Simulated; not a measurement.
# KCrF6Cs2, PBE: a self-consistent calculation at fixed positions

Program: an electronic-structure code (development build), plane waves with its own PAW datasets. The cell is disordered. It was generated, and needn't be a real material.

## Input

Lengths are in Å, energies in eV and positions fractional. Keys for the starting density, mixing and convergence are left out.

```yaml
crystal:
  lattice:
    - [5.948267, 0.106258, 0.739623]
    - [-0.904647, 5.83008, 1.160051]
    - [-0.09692, 0.092643, 5.575192]
  atoms:
    - { symbol: K, position: [0.091271, 0.772195, 0.393283] }
    - { symbol: Cr, position: [0.831319, 0.336207, 0.326714] }
    - { symbol: F, position: [0.494456, 0.237864, 0.260476] }
    - { symbol: F, position: [0.259872, 0.873091, 0.755946] }
    - { symbol: F, position: [0.326436, 0.480101, 0.262585] }
    - { symbol: F, position: [0.420483, 0.017461, 0.496755] }
    - { symbol: F, position: [0.709871, 0.864766, 0.528422] }
    - { symbol: F, position: [0.514792, 0.655911, 0.660801] }
    - { symbol: Cs, position: [0.636133, 0.874417, 0.0224] }
    - { symbol: Cs, position: [0.192906, 0.290336, 0.865737] }
kpoints:
  mp_grid: { grid: [3, 3, 4], shift: [0.5, 0.5, 0.5] }
magnetization:
  spin_polarized: false
scf:
  occupations: { method: fermi_dirac }
  lower_state_search: "off"
hamiltonian:
  pseudopotentials: { kind: paw }
  xc: pbe
total_charge: 1
basis:
  ecutwfc: 420
```

## Result

- Free energy: -21100.9444 eV per cell, -2110.0944 eV per atom (its zero depends on the PAW datasets)
- Energy extrapolated to zero smearing: -21100.6592 eV per cell
- Valence electrons: 82
- k-points at the start of the run: 18
- Spin: not polarised

Electrons near each atom are the smooth valence density's integral over a sphere (radii in Å: K 1.40, Cr 1.40, F 0.96, Cs 1.40). The spheres may overlap, only waves up to 11 Å⁻¹ are summed, and the values aren't ionic charges.

| Atom | Electrons |
|---|---|
| K 1 | 7.89 |
| Cr 2 | 12.60 |
| F 3 | 6.61 |
| F 4 | 6.62 |
| F 5 | 6.63 |
| F 6 | 6.59 |
| F 7 | 6.62 |
| F 8 | 6.61 |
| Cs 9 | 6.70 |
| Cs 10 | 6.67 |

Long-wave Fourier components of the smooth valence density, as its integral over the cell times exp(-iG·r), in electrons:

| h k l | d, Å | Re | Im |
|---|---|---|---|
| 1 0 0 | 5.907 | -14.0 | -3.48 |
| 0 1 0 | 5.823 | 3.39 | 2.42 |
| 0 0 1 | 5.402 | -18.0 | -11.3 |
| 0 1 1 | 4.499 | -19.9 | 4.45 |
| 1 -1 0 | 4.458 | -8.19 | 3.52 |
| 1 0 1 | 4.280 | 11.2 | -7.21 |
| 1 1 0 | 3.893 | -2.00 | -2.26 |
| 1 0 -1 | 3.746 | -6.23 | -1.12 |
| 1 1 1 | 3.591 | 11.8 | -3.28 |
| 0 1 -1 | 3.578 | 13.3 | -16.3 |
| 1 -1 -1 | 3.567 | 14.6 | -3.52 |
| 1 -1 1 | 3.322 | 1.54 | 14.0 |
| 2 0 0 | 2.953 | -5.32 | 5.01 |
| 0 2 0 | 2.912 | -9.07 | 18.6 |

This state isn't known to be the ground state.
